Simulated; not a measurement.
# Pd4F8, PBEsol: a self-consistent calculation at fixed positions

Program: an electronic-structure code (development build), plane waves with its own PAW datasets. The cell matches entry 1008245 of the Crystallography Open Database, at 0.982 times its volume per atom.

## Input

Lengths are in Å, energies in eV and positions fractional. Keys for the starting density, mixing and convergence are left out.

```yaml
crystal:
  lattice:
    - [5.29735173, 0.0, 0.0]
    - [0.0, 5.29735173, 0.0]
    - [0.0, 0.0, 5.29735173]
  atoms:
    - { symbol: Pd, position: [0.0, 0.0, 0.0] }
    - { symbol: Pd, position: [0.5, 0.0, 0.5] }
    - { symbol: Pd, position: [0.5, 0.5, 0.0] }
    - { symbol: Pd, position: [0.0, 0.5, 0.5] }
    - { symbol: F, position: [0.3431, 0.3431, 0.3431] }
    - { symbol: F, position: [0.1569, 0.6569, 0.8431] }
    - { symbol: F, position: [0.8431, 0.1569, 0.6569] }
    - { symbol: F, position: [0.6569, 0.8431, 0.1569] }
    - { symbol: F, position: [0.6569, 0.6569, 0.6569] }
    - { symbol: F, position: [0.8431, 0.3431, 0.1569] }
    - { symbol: F, position: [0.1569, 0.8431, 0.3431] }
    - { symbol: F, position: [0.3431, 0.1569, 0.8431] }
kpoints:
  mp_grid: { grid: [4, 4, 4], shift: [0.0, 0.0, 0.0] }
magnetization:
  spin_polarized: false
scf:
  occupations: { method: fermi_dirac, width: 0.0313 }
  lower_state_search: "off"
hamiltonian:
  pseudopotentials: { kind: paw }
  xc: pbesol
basis:
  ecutwfc: 420
```

## Result

- Free energy: -34019.9632 eV per cell, -2834.9969 eV per atom (its zero depends on the PAW datasets)
- Energy extrapolated to zero smearing: -34019.9497 eV per cell
- Valence electrons: 128
- k-points at the start of the run: 11
- Spin: not polarised

Electrons near each atom are the smooth valence density's integral over a sphere (radii in Å: Pd 1.40, F 0.96). The spheres may overlap, only waves up to 11 Å⁻¹ are summed, and the values aren't ionic charges.

| Atom | Electrons |
|---|---|
| Pd 1 | 17.04 |
| Pd 2 | 17.04 |
| Pd 3 | 17.04 |
| Pd 4 | 17.04 |
| F 5 | 6.64 |
| F 6 | 6.64 |
| F 7 | 6.64 |
| F 8 | 6.64 |
| F 9 | 6.64 |
| F 10 | 6.64 |
| F 11 | 6.64 |
| F 12 | 6.64 |

Long-wave Fourier components of the smooth valence density, as its integral over the cell times exp(-iG·r), in electrons:

| h k l | d, Å | Re | Im |
|---|---|---|---|
| 1 1 1 | 3.058 | 39.4 | 0.00 |
| 1 1 -1 | 3.058 | 39.4 | 0.00 |
| 1 -1 1 | 3.058 | 39.4 | 0.00 |
| 1 -1 -1 | 3.058 | 39.4 | 0.00 |
| 0 0 2 | 2.649 | 25.9 | 0.00 |
| 0 2 0 | 2.649 | 25.9 | 0.00 |
| 2 0 0 | 2.649 | 25.9 | 0.00 |
| 0 2 1 | 2.369 | 28.2 | 0.00 |
| 0 2 -1 | 2.369 | -28.2 | 0.00 |
| 1 0 2 | 2.369 | 28.2 | 0.00 |
| 1 0 -2 | 2.369 | -28.2 | 0.00 |
| 2 1 0 | 2.369 | 28.2 | 0.00 |
| 2 -1 0 | 2.369 | -28.2 | 0.00 |
| 1 1 2 | 2.163 | -14.5 | 0.00 |

This state isn't known to be the ground state.
